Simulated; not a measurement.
# Ba3Si2AlN, r2SCAN: a self-consistent calculation at fixed positions

Program: an electronic-structure code (development build), plane waves with its own PAW datasets. The cell is a crystal's, with a point defect. It was generated, and needn't be a real material.

## Input

Lengths are in Å, energies in eV and positions fractional. Keys for the starting density, mixing and convergence are left out.

```yaml
crystal:
  lattice:
    - [-0.017309, 0.005866, 4.950968]
    - [4.160676, 0.005813, -0.014322]
    - [2.102523, 9.618588, -2.471348]
  atoms:
    - { symbol: Ba, position: [0.9983, 0.504401, 0.999004] }
    - { symbol: Si, position: [0.387436, 0.613022, 0.74204] }
    - { symbol: Si, position: [0.65664, 0.371491, 0.265294] }
    - { symbol: Al, position: [0.427745, 0.073678, 0.862309] }
    - { symbol: "N", position: [0.573418, 0.931819, 0.11864] }
    - { symbol: Ba, position: [0.201443, 0.828143, 0.367625] }
    - { symbol: Ba, position: [0.846099, 0.162155, 0.632423] }
kpoints:
  mp_grid: { grid: [4, 5, 2], shift: [0.0, 0.0, 0.0] }
magnetization:
  spin_polarized: false
scf:
  occupations: { method: fermi_dirac }
  lower_state_search: "off"
hamiltonian:
  pseudopotentials: { kind: paw }
  xc: r2scan
basis:
  ecutwfc: 500
```

## Result

- Free energy: -20097.1374 eV per cell, -2871.0196 eV per atom (its zero depends on the PAW datasets)
- Energy extrapolated to zero smearing: -20097.0631 eV per cell
- Valence electrons: 46
- k-points at the start of the run: 22
- Spin: not polarised

Electrons near each atom are the smooth valence density's integral over a sphere (radii in Å: Ba 1.40, Si 1.40, Al 1.40, N 1.02). The spheres may overlap, only waves up to 11 Å⁻¹ are summed, and the values aren't ionic charges.

| Atom | Electrons |
|---|---|
| Ba 1 | 7.37 |
| Si 2 | 3.39 |
| Si 3 | 2.92 |
| Al 4 | 2.18 |
| N 5 | 4.39 |
| Ba 6 | 7.38 |
| Ba 7 | 7.42 |

Long-wave Fourier components of the smooth valence density, as its integral over the cell times exp(-iG·r), in electrons:

| h k l | d, Å | Re | Im |
|---|---|---|---|
| 0 0 1 | 9.619 | 1.72 | -1.23 |
| 0 0 2 | 4.809 | -0.09 | -2.44 |
| 1 0 0 | 4.797 | 2.92 | 0.89 |
| 1 0 -1 | 4.792 | 1.56 | -0.79 |
| 0 1 1 | 4.069 | 0.32 | -0.66 |
| 0 1 0 | 4.064 | 1.74 | 1.30 |
| 1 0 1 | 3.923 | -3.18 | 3.65 |
| 1 0 -2 | 3.914 | -3.76 | -1.19 |
| 0 1 2 | 3.495 | -7.42 | -2.74 |
| 0 1 -1 | 3.486 | -8.65 | 2.83 |
| 0 0 3 | 3.206 | 7.89 | -2.64 |
| 1 -1 -1 | 3.196 | 1.98 | -1.46 |
| 1 1 0 | 3.174 | 2.04 | -0.93 |
| 1 0 2 | 3.041 | 12.1 | 1.88 |

This state isn't known to be the ground state.
